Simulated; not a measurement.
# B2La5N6, PBE: a self-consistent calculation at fixed positions

Program: an electronic-structure code (development build), plane waves with its own PAW datasets. The cell is strained, with displaced atoms. It was generated, and needn't be a real material.

## Input

Lengths are in Å, energies in eV and positions fractional. Keys for the starting density, mixing and convergence are left out.

```yaml
crystal:
  lattice:
    - [0.003999, 3.735402, 0.009844]
    - [6.386409, -1.860868, -0.009726]
    - [2.554839, -0.020619, -8.925629]
  atoms:
    - { symbol: B, position: [0.945144, 0.867363, 0.590079] }
    - { symbol: B, position: [0.060505, 0.105738, 0.42202] }
    - { symbol: La, position: [0.369854, 0.750967, 0.383502] }
    - { symbol: La, position: [0.574665, 0.233363, 0.616246] }
    - { symbol: La, position: [0.267472, 0.632434, 0.804485] }
    - { symbol: La, position: [0.687146, 0.388926, 0.193369] }
    - { symbol: "N", position: [0.005731, 0.053244, 0.259407] }
    - { symbol: "N", position: [0.974357, 0.947231, 0.739083] }
    - { symbol: "N", position: [0.327738, 0.672767, 0.079271] }
    - { symbol: "N", position: [0.662312, 0.302754, 0.924418] }
    - { symbol: La, position: [0.995588, 0.983075, 0.007428] }
    - { symbol: "N", position: [0.175221, 0.335905, 0.41858] }
    - { symbol: "N", position: [0.848456, 0.651351, 0.573522] }
kpoints:
  mp_grid: { grid: [5, 3, 2], shift: [0.5, 0.0, 0.5] }
magnetization:
  spin_polarized: false
scf:
  occupations: { method: cold, width: 0.0564 }
  lower_state_search: "off"
hamiltonian:
  pseudopotentials: { kind: paw }
  xc: pbe
basis:
  ecutwfc: 420
```

## Result

- Free energy: -33882.1395 eV per cell, -2606.3184 eV per atom (its zero depends on the PAW datasets)
- Energy extrapolated to zero smearing: -33882.1391 eV per cell
- Valence electrons: 91
- k-points at the start of the run: 15
- Spin: not polarised

Electrons near each atom are the smooth valence density's integral over a sphere (radii in Å: B 1.15, La 1.40, N 1.02). The spheres may overlap, only waves up to 11 Å⁻¹ are summed, and the values aren't ionic charges.

| Atom | Electrons |
|---|---|
| B 1 | 3.81 |
| B 2 | 3.64 |
| La 3 | 8.27 |
| La 4 | 8.28 |
| La 5 | 8.24 |
| La 6 | 8.22 |
| N 7 | 4.84 |
| N 8 | 4.91 |
| N 9 | 4.69 |
| N 10 | 4.60 |
| La 11 | 8.23 |
| N 12 | 5.03 |
| N 13 | 5.06 |

Long-wave Fourier components of the smooth valence density, as its integral over the cell times exp(-iG·r), in electrons:

| h k l | d, Å | Re | Im |
|---|---|---|---|
| 0 0 1 | 8.924 | -3.32 | -0.55 |
| 0 1 0 | 6.140 | 0.84 | 1.48 |
| 0 1 1 | 5.871 | -3.02 | 1.71 |
| 0 1 -1 | 4.511 | 4.33 | -0.51 |
| 0 0 2 | 4.462 | 1.33 | -0.87 |
| 0 1 2 | 4.203 | -0.78 | -0.11 |
| 1 0 0 | 3.577 | 5.51 | -1.73 |
| 1 -1 0 | 3.570 | 2.86 | -2.32 |
| 1 -1 -1 | 3.417 | -7.73 | 2.32 |
| 1 0 1 | 3.410 | -2.71 | 1.77 |
| 1 0 -1 | 3.237 | 2.35 | 0.69 |
| 1 -1 1 | 3.221 | 3.42 | -0.94 |
| 0 1 -2 | 3.212 | 0.00 | -0.06 |
| 0 2 1 | 3.186 | 12.3 | -0.28 |

This state isn't known to be the ground state.
